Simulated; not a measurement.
# TiNSn, PBE with spin-orbit coupling: a self-consistent calculation at fixed positions

Program: an electronic-structure code (development build), plane waves with its own PAW datasets. The cell is a known structure type with other elements put in, then strained and with its atoms displaced. It was generated, and needn't be a real material.

## Input

Lengths are in Å, energies in eV and positions fractional. Keys for the starting density, mixing and convergence are left out.

```yaml
crystal:
  lattice:
    - [-0.000202, 2.974978, 2.993129]
    - [2.995842, 0.073171, 2.919755]
    - [3.039085, 2.944847, 0.029928]
  atoms:
    - { symbol: Ti, position: [0.192924, 0.266899, 0.336611], spin: 1, spin_axis: [0.71814, 0.69587, 0.00707] }
    - { symbol: "N", position: [0.018729, 0.092414, 0.8936] }
    - { symbol: Sn, position: [0.490469, 0.535285, 0.547673] }
kpoints:
  mp_grid: { grid: [5, 5, 5], shift: [0.0, 0.5, 0.0] }
magnetization:
  noncollinear: true
  spin_orbit: true
scf:
  occupations: { method: gaussian, width: 0.0121 }
hamiltonian:
  pseudopotentials: { kind: paw_fr }
  xc: pbe
basis:
  ecutwfc: 420
```

## Result

- Free energy: -8907.0885 eV per cell, -2969.0295 eV per atom (its zero depends on the PAW datasets)
- Energy extrapolated to zero smearing: -8907.0884 eV per cell
- Valence electrons: 31
- k-points at the start of the run: 125
- Spin: spinor wavefunctions, with every site's spin moment under 0.01 μB

Electrons near each atom are the smooth valence density's integral over a sphere (radii in Å: Ti 1.40, N 1.02, Sn 1.40). The spheres may overlap, only waves up to 11 Å⁻¹ are summed, and the values aren't ionic charges.

| Atom | Electrons |
|---|---|
| Ti 1 | 11.43 |
| N 2 | 4.58 |
| Sn 3 | 12.57 |

Long-wave Fourier components of the smooth valence density, as its integral over the cell times exp(-iG·r), in electrons:

| h k l | d, Å | Re | Im |
|---|---|---|---|
| 1 1 1 | 3.458 | -2.11 | 11.6 |
| 1 0 0 | 3.458 | -2.51 | -8.48 |
| 0 0 1 | 3.409 | -10.0 | -1.93 |
| 0 1 0 | 3.344 | -6.39 | -7.85 |
| 0 1 1 | 3.017 | 4.66 | 0.74 |
| 1 1 0 | 2.940 | 3.48 | -5.34 |
| 1 0 1 | 2.922 | 3.55 | 1.25 |
| 1 0 -1 | 2.122 | 10.0 | 4.54 |
| 1 1 2 | 2.115 | 9.32 | -6.50 |
| 2 1 1 | 2.110 | 12.6 | -2.17 |
| 1 2 1 | 2.090 | 10.8 | -6.74 |
| 1 -1 0 | 2.083 | 11.7 | 4.77 |
| 0 1 -1 | 2.037 | 10.5 | 0.63 |
| 0 1 2 | 1.819 | 1.97 | 5.99 |

This state isn't known to be the ground state.
